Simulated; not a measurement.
# Mg4Sn4Sr4, PBE: a self-consistent calculation at fixed positions

Program: an electronic-structure code (development build), plane waves with its own PAW datasets. The cell is strained, with displaced atoms. It was generated, and needn't be a real material.

## Input

Lengths are in Å, energies in eV and positions fractional. Keys for the starting density, mixing and convergence are left out.

```yaml
crystal:
  lattice:
    - [8.402033, 0.021901, 0.023727]
    - [0.013173, 5.038947, 0.006036]
    - [0.025381, 0.010735, 8.96206]
  atoms:
    - { symbol: Mg, position: [0.633383, 0.293553, 0.069213] }
    - { symbol: Mg, position: [0.837561, 0.750292, 0.559488] }
    - { symbol: Mg, position: [0.145063, 0.294169, 0.445035] }
    - { symbol: Mg, position: [0.311496, 0.692062, 0.91711] }
    - { symbol: Sn, position: [0.268157, 0.245274, 0.101543] }
    - { symbol: Sn, position: [0.209741, 0.758206, 0.622725] }
    - { symbol: Sn, position: [0.760342, 0.272725, 0.395329] }
    - { symbol: Sn, position: [0.739771, 0.696582, 0.899814] }
    - { symbol: Sr, position: [0.506391, 0.30056, 0.689664] }
    - { symbol: Sr, position: [0.031474, 0.760923, 0.177343] }
    - { symbol: Sr, position: [0.015449, 0.297701, 0.828445] }
    - { symbol: Sr, position: [0.485411, 0.79336, 0.285529] }
kpoints:
  mp_grid: { grid: [2, 4, 2], shift: [0.5, 0.0, 0.0] }
magnetization:
  spin_polarized: false
scf:
  occupations: { method: fermi_dirac }
  lower_state_search: "off"
hamiltonian:
  pseudopotentials: { kind: paw }
  xc: pbe
basis:
  ecutwfc: 420
```

## Result

- Free energy: -45974.0939 eV per cell, -3831.1745 eV per atom (its zero depends on the PAW datasets)
- Energy extrapolated to zero smearing: -45974.0535 eV per cell
- Valence electrons: 136
- k-points at the start of the run: 8
- Spin: not polarised

Electrons near each atom are the smooth valence density's integral over a sphere (radii in Å: Mg 1.40, Sn 1.40, Sr 1.40). The spheres may overlap, only waves up to 11 Å⁻¹ are summed, and the values aren't ionic charges.

| Atom | Electrons |
|---|---|
| Mg 1 | 8.88 |
| Mg 2 | 8.80 |
| Mg 3 | 8.79 |
| Mg 4 | 8.92 |
| Sn 5 | 12.37 |
| Sn 6 | 12.32 |
| Sn 7 | 12.27 |
| Sn 8 | 12.31 |
| Sr 9 | 8.01 |
| Sr 10 | 8.03 |
| Sr 11 | 8.06 |
| Sr 12 | 8.00 |

Long-wave Fourier components of the smooth valence density, as the integral over the cell of the density times exp(-iG·r), in electrons:

| h k l | d, Å | Re | Im |
|---|---|---|---|
| 0 0 1 | 8.962 | 3.33 | 1.47 |
| 1 0 0 | 8.402 | 2.46 | -3.66 |
| 1 0 1 | 6.147 | -9.24 | -0.64 |
| 1 0 -1 | 6.112 | -11.9 | -6.68 |
| 0 1 0 | 5.039 | -14.1 | -0.06 |
| 0 0 2 | 4.481 | 12.8 | -1.38 |
| 0 1 1 | 4.397 | -20.4 | -6.07 |
| 0 1 -1 | 4.388 | 11.2 | 6.86 |
| 1 1 0 | 4.331 | 1.66 | 1.31 |
| 1 -1 0 | 4.311 | -1.19 | -7.61 |
| 2 0 0 | 4.201 | -27.7 | -8.74 |
| 1 0 2 | 3.963 | -15.0 | 6.26 |
| 1 0 -2 | 3.945 | 23.7 | 1.79 |
| 1 1 1 | 3.907 | -6.56 | 0.69 |

This state isn't known to be the ground state.
